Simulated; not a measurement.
# In2LaCo2, r2SCAN: a self-consistent calculation at fixed positions

Program: an electronic-structure code (development build), plane waves with its own PAW datasets. The cell is a known structure type with other elements put in, then strained and with its atoms displaced. It was generated, and needn't be a real material.

## Input

Lengths are in Å, energies in eV and positions fractional. Keys for the starting density, mixing and convergence are left out.

```yaml
crystal:
  lattice:
    - [-0.006027, 4.492171, -0.02081]
    - [4.462345, -0.006027, -0.025657]
    - [2.261082, 2.269776, -5.799894]
  atoms:
    - { symbol: In, position: [0.795295, 0.171719, 0.479093] }
    - { symbol: In, position: [0.245089, 0.765984, 0.52996] }
    - { symbol: La, position: [0.960442, 0.992938, 0.001836] }
    - { symbol: Co, position: [0.37618, 0.338796, 0.248484] }
    - { symbol: Co, position: [0.624569, 0.64563, 0.747822] }
kpoints:
  mp_grid: { grid: [4, 4, 3], shift: [0.5, 0.5, 0.5] }
magnetization:
  spin_polarized: false
scf:
  occupations: { method: fermi_dirac, width: 0.0386 }
  lower_state_search: "off"
hamiltonian:
  pseudopotentials: { kind: paw }
  xc: r2scan
basis:
  ecutwfc: 500
```

## Result

- Free energy: -27749.4816 eV per cell, -5549.8963 eV per atom (its zero depends on the PAW datasets)
- Energy extrapolated to zero smearing: -27749.4657 eV per cell
- Valence electrons: 71
- k-points at the start of the run: 24
- Spin: not polarised

Electrons near each atom are the smooth valence density's integral over a sphere (radii in Å: In 1.40, La 1.40, Co 1.39). The spheres may overlap, only waves up to 11 Å⁻¹ are summed, and the values aren't ionic charges.

| Atom | Electrons |
|---|---|
| In 1 | 11.74 |
| In 2 | 11.69 |
| La 3 | 8.05 |
| Co 4 | 16.47 |
| Co 5 | 16.58 |

Long-wave Fourier components of the smooth valence density, as its integral over the cell times exp(-iG·r), in electrons:

| h k l | d, Å | Re | Im |
|---|---|---|---|
| 0 0 1 | 5.776 | -13.7 | 0.53 |
| 1 0 1 | 4.200 | -14.3 | 1.27 |
| 0 1 1 | 4.178 | -26.0 | -2.65 |
| 1 0 0 | 4.174 | -11.7 | 1.19 |
| 0 1 0 | 4.146 | -4.92 | 0.56 |
| 1 -1 0 | 3.170 | 16.1 | 4.12 |
| 1 1 1 | 3.161 | 14.4 | 2.05 |
| 1 0 2 | 2.937 | 19.2 | 1.67 |
| 0 1 2 | 2.932 | 26.5 | 2.29 |
| 1 0 -1 | 2.910 | 16.6 | 1.17 |
| 0 1 -1 | 2.899 | 22.3 | 0.52 |
| 0 0 2 | 2.888 | -7.25 | -1.46 |
| 1 1 2 | 2.790 | 20.2 | 1.36 |
| 1 -1 -1 | 2.781 | 18.8 | -2.89 |

This state isn't known to be the ground state.
